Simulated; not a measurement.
# Os3Pd, PBE: a self-consistent calculation at fixed positions

Program: an electronic-structure code (development build), plane waves with its own PAW datasets. The cell is a known structure type with other elements put in, at an estimated volume. It was generated, and needn't be a real material.

## Input

Lengths are in Å, energies in eV and positions fractional. Keys for the starting density, mixing and convergence are left out.

```yaml
crystal:
  lattice:
    - [3.99942883, 0.0, 0.0]
    - [0.0, 3.99942883, 0.0]
    - [0.0, 0.0, 3.99942883]
  atoms:
    - { symbol: Os, position: [0.0, 0.5, 0.5] }
    - { symbol: Os, position: [0.5, 0.0, 0.5] }
    - { symbol: Os, position: [0.5, 0.5, 0.0] }
    - { symbol: Pd, position: [0.0, 0.0, 0.0] }
kpoints:
  mp_grid: { grid: [5, 5, 5], shift: [0.5, 0.5, 0.5] }
magnetization:
  spin_polarized: false
scf:
  occupations: { method: fermi_dirac }
  lower_state_search: "off"
hamiltonian:
  pseudopotentials: { kind: paw }
  xc: pbe
basis:
  ecutwfc: 420
```

## Result

- Free energy: -41124.5724 eV per cell, -10281.1431 eV per atom (its zero depends on the PAW datasets)
- Energy extrapolated to zero smearing: -41124.4986 eV per cell
- Valence electrons: 66
- k-points at the start of the run: 10
- Spin: not polarised

Electrons near each atom are the smooth valence density's integral over a sphere (radii in Å: Os 1.40, Pd 1.40). The spheres may overlap, only waves up to 11 Å⁻¹ are summed, and the values aren't ionic charges.

| Atom | Electrons |
|---|---|
| Os 1 | 14.70 |
| Os 2 | 14.70 |
| Os 3 | 14.70 |
| Pd 4 | 17.43 |

Long-wave Fourier components of the smooth valence density, as its integral over the cell times exp(-iG·r), in electrons:

| h k l | d, Å | Re | Im |
|---|---|---|---|
| 0 0 1 | 3.999 | 2.46 | 0.00 |
| 0 1 0 | 3.999 | 2.46 | 0.00 |
| 1 0 0 | 3.999 | 2.46 | 0.00 |
| 0 1 1 | 2.828 | 2.58 | 0.00 |
| 0 1 -1 | 2.828 | 2.58 | 0.00 |
| 1 0 1 | 2.828 | 2.58 | 0.00 |
| 1 0 -1 | 2.828 | 2.58 | 0.00 |
| 1 1 0 | 2.828 | 2.58 | 0.00 |
| 1 -1 0 | 2.828 | 2.58 | 0.00 |
| 1 1 1 | 2.309 | 28.2 | 0.00 |
| 1 1 -1 | 2.309 | 28.2 | 0.00 |
| 1 -1 1 | 2.309 | 28.2 | 0.00 |
| 1 -1 -1 | 2.309 | 28.2 | 0.00 |
| 0 0 2 | 2.000 | 22.6 | 0.00 |

This state isn't known to be the ground state.
